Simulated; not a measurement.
# Au2Bi4, PBE with spin-orbit coupling: a self-consistent calculation at fixed positions

Program: an electronic-structure code (development build), plane waves with its own PAW datasets. The cell is a known structure type with other elements put in, at an estimated volume. It was generated, and needn't be a real material.

## Input

Lengths are in Å, energies in eV and positions fractional. Keys for the starting density, mixing and convergence are left out.

```yaml
crystal:
  lattice:
    - [0.0, 0.0, 5.796911]
    - [3.757641, -3.757641, 2.898456]
    - [3.757641, 3.757641, -2.898456]
  atoms:
    - { symbol: Au, position: [0.25, 0.0, 0.0] }
    - { symbol: Au, position: [0.75, 0.0, 0.0] }
    - { symbol: Bi, position: [0.66, 0.5, 0.82] }
    - { symbol: Bi, position: [0.16, 0.18, 0.5] }
    - { symbol: Bi, position: [0.34, 0.5, 0.18] }
    - { symbol: Bi, position: [0.84, 0.82, 0.5] }
kpoints:
  mp_grid: { grid: [4, 4, 4], shift: [0.0, 0.5, 0.5] }
magnetization:
  noncollinear: true
  spin_orbit: true
scf:
  occupations: { method: gaussian, width: 0.0199 }
hamiltonian:
  pseudopotentials: { kind: paw_fr }
  xc: pbe
basis:
  ecutwfc: 420
```

## Result

- Free energy: -76127.0287 eV per cell, -12687.8381 eV per atom (its zero depends on the PAW datasets)
- Energy extrapolated to zero smearing: -76127.0282 eV per cell
- Valence electrons: 98
- k-points at the start of the run: 64 (the crystal's symmetry wasn't imposed)
- Spin: spinor wavefunctions, with every site's spin moment under 0.01 μB

Electrons near each atom are the smooth valence density's integral over a sphere (radii in Å: Au 1.40, Bi 1.40). The spheres may overlap, only waves up to 11 Å⁻¹ are summed, and the values aren't ionic charges.

| Atom | Electrons |
|---|---|
| Au 1 | 17.77 |
| Au 2 | 17.77 |
| Bi 3 | 12.77 |
| Bi 4 | 12.77 |
| Bi 5 | 12.77 |
| Bi 6 | 12.77 |

Long-wave Fourier components of the smooth valence density, as its integral over the cell times exp(-iG·r), in electrons:

| h k l | d, Å | Re | Im |
|---|---|---|---|
| 0 0 1 | 5.314 | 18.6 | 0.00 |
| 0 1 0 | 5.314 | 18.6 | 0.00 |
| 0 1 1 | 3.758 | 11.1 | 0.00 |
| 0 1 -1 | 3.758 | 11.1 | 0.00 |
| 1 1 -2 | 2.908 | -23.3 | 0.00 |
| 1 2 -1 | 2.908 | 23.3 | 0.00 |
| 1 0 -2 | 2.908 | 23.3 | 0.00 |
| 1 2 0 | 2.908 | -23.3 | 0.00 |
| 1 1 1 | 2.908 | 23.3 | 0.00 |
| 1 -1 -1 | 2.908 | -23.3 | 0.00 |
| 1 0 1 | 2.908 | -23.3 | 0.00 |
| 1 -1 0 | 2.908 | 23.3 | 0.00 |
| 2 1 -1 | 2.898 | 7.62 | 0.00 |
| 0 0 2 | 2.657 | 25.8 | 0.00 |

This state isn't known to be the ground state.
